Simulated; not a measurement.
# Cr2Fe2O6, a composed functional: a self-consistent calculation at fixed positions

Program: an electronic-structure code (development build), plane waves with its own PAW datasets. The cell is strained, with displaced atoms. It was generated, and needn't be a real material.

## Input

Lengths are in Å, energies in eV and positions fractional. Keys for the starting density, mixing and convergence are left out.

```yaml
crystal:
  lattice:
    - [2.602356, 4.476647, -0.008628]
    - [-2.594477, 4.472098, -0.000548]
    - [-2.60451, 1.484323, 4.755416]
  atoms:
    - { symbol: Cr, position: [0.379946, 0.299775, 0.045705] }
    - { symbol: Cr, position: [0.620103, 0.747563, 0.907649] }
    - { symbol: Fe, position: [0.144237, 0.728395, 0.449816] }
    - { symbol: Fe, position: [0.869005, 0.281386, 0.557289] }
    - { symbol: O, position: [0.585072, 0.179705, 0.727386] }
    - { symbol: O, position: [0.2922, 0.749388, 0.766354] }
    - { symbol: O, position: [0.952911, 0.514364, 0.742142] }
    - { symbol: O, position: [0.414038, 0.840551, 0.217467] }
    - { symbol: O, position: [0.68032, 0.176321, 0.257703] }
    - { symbol: O, position: [0.070983, 0.511613, 0.233077] }
kpoints:
  mp_grid: { grid: [4, 5, 4], shift: [0.0, 0.0, 0.5] }
magnetization:
  spin_polarized: false
scf:
  occupations: { method: gaussian, width: 0.0427 }
  lower_state_search: "off"
hamiltonian:
  pseudopotentials: { kind: paw }
  xc: { exchange: slater, correlation: lda }
basis:
  ecutwfc: 420
```

## Result

- Free energy: -18811.8268 eV per cell, -1881.1827 eV per atom (its zero depends on the PAW datasets)
- Energy extrapolated to zero smearing: -18811.8205 eV per cell
- Valence electrons: 96
- k-points at the start of the run: 40
- Spin: not polarised

Electrons near each atom are the smooth valence density's integral over a sphere (radii in Å: Cr 1.40, Fe 1.40, O 0.95). The spheres may overlap, only waves up to 11 Å⁻¹ are summed, and the values aren't ionic charges.

| Atom | Electrons |
|---|---|
| Cr 1 | 14.82 |
| Cr 2 | 13.73 |
| Fe 3 | 15.74 |
| Fe 4 | 15.53 |
| O 5 | 5.59 |
| O 6 | 5.67 |
| O 7 | 5.55 |
| O 8 | 5.53 |
| O 9 | 5.72 |
| O 10 | 5.49 |

Long-wave Fourier components of the smooth valence density, as its integral over the cell times exp(-iG·r), in electrons:

| h k l | d, Å | Re | Im |
|---|---|---|---|
| 0 0 1 | 4.753 | -4.17 | 3.65 |
| 0 1 1 | 4.285 | -0.76 | -1.18 |
| 1 0 0 | 4.285 | -1.77 | -1.83 |
| 1 1 0 | 4.272 | 3.64 | 4.78 |
| 1 0 -1 | 3.810 | -17.5 | -1.64 |
| 0 1 0 | 3.797 | -10.4 | 1.75 |
| 1 1 1 | 3.786 | -13.2 | 0.91 |
| 0 1 2 | 2.794 | -28.5 | -1.51 |
| 1 1 -1 | 2.791 | -32.0 | 2.40 |
| 1 0 1 | 2.788 | -34.8 | -1.93 |
| 1 -1 -1 | 2.598 | 30.1 | 0.94 |
| 2 1 0 | 2.589 | 20.9 | -5.75 |
| 1 2 1 | 2.585 | 26.1 | -7.26 |
| 1 0 -2 | 2.412 | 3.16 | -0.43 |

This state isn't known to be the ground state.
